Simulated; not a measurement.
# K4B2P4, PBE: a self-consistent calculation at fixed positions

Program: an electronic-structure code (development build), plane waves with its own PAW datasets. The cell is a known structure type with other elements put in, then strained and with its atoms displaced. It was generated, and needn't be a real material.

## Input

Lengths are in Å, energies in eV and positions fractional. Keys for the starting density, mixing and convergence are left out.

```yaml
crystal:
  lattice:
    - [-0.004722, 0.003413, 5.687839]
    - [6.479543, -3.421727, 2.83648]
    - [6.469849, 3.394433, -2.847247]
  atoms:
    - { symbol: K, position: [0.330723, 0.038727, 0.649903] }
    - { symbol: K, position: [0.624718, 0.016061, 0.253748] }
    - { symbol: K, position: [0.183614, 0.704689, 0.04892] }
    - { symbol: K, position: [0.81542, 0.293374, 0.965513] }
    - { symbol: B, position: [0.244535, 0.473644, 0.520192] }
    - { symbol: B, position: [0.735045, 0.504605, 0.518273] }
    - { symbol: P, position: [0.336994, 0.71942, 0.469836] }
    - { symbol: P, position: [0.675241, 0.229237, 0.588058] }
    - { symbol: P, position: [0.189132, 0.420905, 0.758588] }
    - { symbol: P, position: [0.865177, 0.544239, 0.282972] }
kpoints:
  mp_grid: { grid: [4, 3, 3], shift: [0.0, 0.5, 0.5] }
magnetization:
  spin_polarized: false
scf:
  occupations: { method: fermi_dirac }
  lower_state_search: "off"
hamiltonian:
  pseudopotentials: { kind: paw }
  xc: pbe
basis:
  ecutwfc: 420
```

## Result

- Free energy: -9486.6864 eV per cell, -948.6686 eV per atom (its zero depends on the PAW datasets)
- Energy extrapolated to zero smearing: -9486.5773 eV per cell
- Valence electrons: 62
- k-points at the start of the run: 19
- Spin: not polarised

Electrons near each atom are the smooth valence density's integral over a sphere (radii in Å: K 1.40, B 1.15, P 1.39). The spheres may overlap, only waves up to 11 Å⁻¹ are summed, and the values aren't ionic charges.

| Atom | Electrons |
|---|---|
| K 1 | 7.89 |
| K 2 | 7.85 |
| K 3 | 7.86 |
| K 4 | 7.90 |
| B 5 | 2.97 |
| B 6 | 2.62 |
| P 7 | 4.52 |
| P 8 | 4.41 |
| P 9 | 4.58 |
| P 10 | 4.55 |

Long-wave Fourier components of the smooth valence density, as its integral over the cell times exp(-iG·r), in electrons:

| h k l | d, Å | Re | Im |
|---|---|---|---|
| 0 1 1 | 6.475 | 7.89 | -0.83 |
| 0 1 0 | 6.045 | -1.94 | -3.78 |
| 0 0 1 | 6.024 | -2.98 | -0.02 |
| 1 0 -1 | 5.211 | 0.15 | 2.83 |
| 1 1 0 | 5.204 | 1.91 | 1.54 |
| 1 0 0 | 4.370 | -2.49 | -1.52 |
| 1 1 -1 | 4.365 | 1.74 | 1.68 |
| 0 2 1 | 3.654 | -15.8 | 0.74 |
| 0 1 2 | 3.640 | -8.40 | -3.78 |
| 1 -1 -1 | 3.629 | -10.2 | -1.41 |
| 1 2 0 | 3.622 | -10.0 | 2.55 |
| 1 0 -2 | 3.617 | 12.7 | -5.97 |
| 1 1 1 | 3.616 | 13.5 | 3.30 |
| 1 -1 -2 | 3.441 | 0.44 | -3.98 |

This state isn't known to be the ground state.
